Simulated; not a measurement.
# K8Se4, a composed functional: a self-consistent calculation at fixed positions

Program: an electronic-structure code (development build), plane waves with its own PAW datasets. The cell is a known structure type with other elements put in, at an estimated volume. It was generated, and needn't be a real material.

## Input

Lengths are in Å, energies in eV and positions fractional. Keys for the starting density, mixing and convergence are left out.

```yaml
crystal:
  lattice:
    - [6.670589, 0.0, 0.0]
    - [0.0, 5.20411, 0.0]
    - [0.0, 0.0, 8.961273]
  atoms:
    - { symbol: K, position: [0.25, 0.5, 0.843] }
    - { symbol: K, position: [0.75, 0.5, 0.157] }
    - { symbol: K, position: [0.0, 0.5, 0.5] }
    - { symbol: K, position: [0.5, 0.5, 0.5] }
    - { symbol: K, position: [0.0, 0.0, 0.0] }
    - { symbol: K, position: [0.5, 0.0, 0.0] }
    - { symbol: Se, position: [0.25, 0.0, 0.659] }
    - { symbol: Se, position: [0.75, 0.0, 0.341] }
    - { symbol: Se, position: [0.25, 0.5, 0.159] }
    - { symbol: Se, position: [0.75, 0.5, 0.841] }
    - { symbol: K, position: [0.25, 0.0, 0.343] }
    - { symbol: K, position: [0.75, 0.0, 0.657] }
kpoints:
  mp_grid: { grid: [3, 4, 2], shift: [0.0, 0.5, 0.0] }
magnetization:
  spin_polarized: false
scf:
  occupations: { method: fermi_dirac }
  lower_state_search: "off"
hamiltonian:
  pseudopotentials: { kind: paw }
  xc: { exchange: rpw86, correlation: pbe }
basis:
  ecutwfc: 420
```

## Result

- Free energy: -34466.3262 eV per cell, -2872.1939 eV per atom (its zero depends on the PAW datasets)
- Energy extrapolated to zero smearing: -34466.3262 eV per cell
- Valence electrons: 136
- k-points at the start of the run: 8
- Spin: not polarised

Electrons near each atom are the smooth valence density's integral over a sphere (radii in Å: K 1.40, Se 1.40). The spheres may overlap, only waves up to 11 Å⁻¹ are summed, and the values aren't ionic charges.

| Atom | Electrons |
|---|---|
| K 1 | 7.95 |
| K 2 | 7.95 |
| K 3 | 7.86 |
| K 4 | 7.86 |
| K 5 | 7.86 |
| K 6 | 7.86 |
| Se 7 | 15.10 |
| Se 8 | 15.10 |
| Se 9 | 15.10 |
| Se 10 | 15.10 |
| K 11 | 7.95 |
| K 12 | 7.95 |

Long-wave Fourier components of the smooth valence density, as its integral over the cell times exp(-iG·r), in electrons:

| h k l | d, Å | Re | Im |
|---|---|---|---|
| 0 1 1 | 4.500 | -17.6 | 0.00 |
| 0 1 -1 | 4.500 | -17.6 | 0.00 |
| 0 0 2 | 4.481 | -6.51 | 0.00 |
| 1 1 1 | 3.731 | 22.1 | 0.00 |
| 1 1 -1 | 3.731 | -22.1 | 0.00 |
| 1 -1 1 | 3.731 | 22.1 | 0.00 |
| 1 -1 -1 | 3.731 | -22.1 | 0.00 |
| 1 0 2 | 3.720 | -23.5 | 0.00 |
| 1 0 -2 | 3.720 | 23.5 | 0.00 |
| 2 0 0 | 3.335 | -46.9 | 0.00 |
| 2 1 1 | 2.680 | 49.8 | 0.00 |
| 2 1 -1 | 2.680 | 49.8 | 0.00 |
| 2 -1 1 | 2.680 | 49.8 | 0.00 |
| 2 -1 -1 | 2.680 | 49.8 | 0.00 |

This state isn't known to be the ground state.
